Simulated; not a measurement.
# CoW2B2, PBE: a self-consistent calculation at fixed positions

Program: an electronic-structure code (development build), plane waves with its own PAW datasets. The cell is strained, with displaced atoms. It was generated, and needn't be a real material.

## Input

Lengths are in Å, energies in eV and positions fractional. Keys for the starting density, mixing and convergence are left out.

```yaml
crystal:
  lattice:
    - [-0.023266, -0.021168, 3.276443]
    - [3.603489, -2.242716, 1.62752]
    - [3.764417, 2.456115, -1.679333]
  atoms:
    - { symbol: Co, position: [0.008842, 0.00567, 0.982345] }
    - { symbol: W, position: [0.53149, 0.699671, 0.739125] }
    - { symbol: W, position: [0.50048, 0.305832, 0.272783] }
    - { symbol: B, position: [0.801621, 0.713862, 0.29536] }
    - { symbol: B, position: [0.186035, 0.297424, 0.701865] }
kpoints:
  mp_grid: { grid: [7, 5, 5], shift: [0.5, 0.0, 0.5] }
magnetization:
  spin_polarized: false
scf:
  occupations: { method: fermi_dirac }
  lower_state_search: "off"
hamiltonian:
  pseudopotentials: { kind: paw }
  xc: pbe
basis:
  ecutwfc: 420
```

## Result

- Free energy: -26209.0895 eV per cell, -5241.8179 eV per atom (its zero depends on the PAW datasets)
- Energy extrapolated to zero smearing: -26209.0356 eV per cell
- Valence electrons: 51
- k-points at the start of the run: 88
- Spin: not polarised

Electrons near each atom are the smooth valence density's integral over a sphere (radii in Å: Co 1.39, W 1.40, B 1.15). The spheres may overlap, only waves up to 11 Å⁻¹ are summed, and the values aren't ionic charges.

| Atom | Electrons |
|---|---|
| Co 1 | 17.46 |
| W 2 | 12.53 |
| W 3 | 12.50 |
| B 4 | 2.98 |
| B 5 | 3.04 |

Long-wave Fourier components of the smooth valence density, as its integral over the cell times exp(-iG·r), in electrons:

| h k l | d, Å | Re | Im |
|---|---|---|---|
| 0 0 1 | 4.052 | 11.1 | 1.66 |
| 0 1 0 | 3.844 | 7.02 | -0.37 |
| 0 1 1 | 3.679 | 1.19 | 1.85 |
| 1 0 -1 | 3.008 | 12.7 | -2.39 |
| 1 1 0 | 2.978 | 13.2 | -1.58 |
| 1 1 -1 | 2.698 | -0.53 | -1.38 |
| 1 0 0 | 2.667 | 0.18 | 0.64 |
| 0 1 -1 | 2.336 | 19.2 | -1.32 |
| 0 1 2 | 2.225 | 14.6 | 1.50 |
| 1 0 -2 | 2.224 | 19.3 | -3.08 |
| 1 1 1 | 2.182 | 19.3 | -1.13 |
| 1 -1 -1 | 2.137 | 17.9 | -1.64 |
| 1 2 0 | 2.131 | 17.4 | -2.27 |
| 0 2 1 | 2.121 | 15.8 | -0.03 |

This state isn't known to be the ground state.
